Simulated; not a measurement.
# Ti2O7PbF, a composed functional: a self-consistent calculation at fixed positions

Program: an electronic-structure code (development build), plane waves with its own PAW datasets. The cell is a stack of two films. It was generated, and needn't be a real material.

## Input

Lengths are in Å, energies in eV and positions fractional. Keys for the starting density, mixing and convergence are left out.

```yaml
crystal:
  lattice:
    - [4.313657, 0.019425, 0.014404]
    - [0.015684, 3.465339, -0.010906]
    - [0.030635, -0.028728, 9.030313]
  atoms:
    - { symbol: Ti, position: [0.181562, 0.082754, 0.045297], spin: 1.0 }
    - { symbol: Ti, position: [0.680498, 0.604026, 0.288039], spin: 1.0 }
    - { symbol: O, position: [0.461993, 0.10158, 0.186973] }
    - { symbol: O, position: [0.99544, 0.611922, 0.13167] }
    - { symbol: O, position: [0.869836, 0.109739, 0.380874] }
    - { symbol: O, position: [0.352368, 0.609591, 0.428126] }
    - { symbol: Pb, position: [0.090025, 0.642798, 0.617159] }
    - { symbol: F, position: [0.604193, 0.106309, 0.841543] }
    - { symbol: O, position: [0.599053, 0.103035, 0.624873] }
    - { symbol: O, position: [0.093551, 0.120683, 0.848419] }
    - { symbol: O, position: [0.593833, 0.627245, 0.849401] }
kpoints:
  mp_grid: { grid: [4, 5, 2], shift: [0.0, 0.5, 0.5] }
magnetization:
  spin_polarized: true
scf:
  occupations: { method: fermi_dirac }
hamiltonian:
  pseudopotentials: { kind: paw }
  xc: { exchange: { rpw86: 0.14, b88: 0.86 }, correlation: lda }
basis:
  ecutwfc: 420
```

## Result

- Free energy: -21965.6283 eV per cell, -1996.8753 eV per atom (its zero depends on the PAW datasets)
- Energy extrapolated to zero smearing: -21965.5340 eV per cell
- Valence electrons: 87
- k-points at the start of the run: 20
- Spin: collinear
- Total spin moment of the cell: about 2.8 μB

Electrons near each atom are the smooth valence density's integral over a sphere (radii in Å: Ti 1.40, O 0.95, Pb 1.40, F 0.96). The spheres may overlap, only waves up to 11 Å⁻¹ are summed, and the values aren't ionic charges. The spin moments are the program's own, from other spheres that don't overlap.

| Atom | Electrons | Spin moment, μB |
|---|---|---|
| Ti 1 | 11.77 | -0.01 |
| Ti 2 | 11.30 | -0.02 |
| O 3 | 5.77 | 0.01 |
| O 4 | 5.73 | 0.02 |
| O 5 | 5.55 | 0.29 |
| O 6 | 5.66 | 0.27 |
| Pb 7 | 11.89 | 0.03 |
| F 8 | 6.59 | 0.14 |
| O 9 | 5.30 | 1.14 |
| O 10 | 5.57 | 0.12 |
| O 11 | 5.34 | 0.40 |

Long-wave Fourier components of the smooth valence density, as its integral over the cell times exp(-iG·r), in electrons:

| h k l | d, Å | Re | Im |
|---|---|---|---|
| 0 0 1 | 9.030 | 1.54 | -2.25 |
| 0 0 2 | 4.515 | -5.90 | 0.09 |
| 1 0 0 | 4.314 | -0.05 | -0.13 |
| 1 0 1 | 3.902 | 3.92 | -4.20 |
| 1 0 -1 | 3.882 | -2.56 | -5.90 |
| 0 1 0 | 3.465 | 3.93 | 1.42 |
| 0 1 -1 | 3.242 | 8.07 | -13.8 |
| 0 1 1 | 3.228 | 13.7 | -3.48 |
| 1 0 2 | 3.130 | -3.27 | -24.7 |
| 1 0 -2 | 3.108 | 20.9 | -4.24 |
| 0 0 3 | 3.010 | -2.61 | 3.50 |
| 0 1 -2 | 2.757 | 0.10 | -2.27 |
| 0 1 2 | 2.740 | 7.08 | -0.97 |
| 1 1 0 | 2.713 | -2.58 | 0.04 |

This state isn't known to be the ground state.
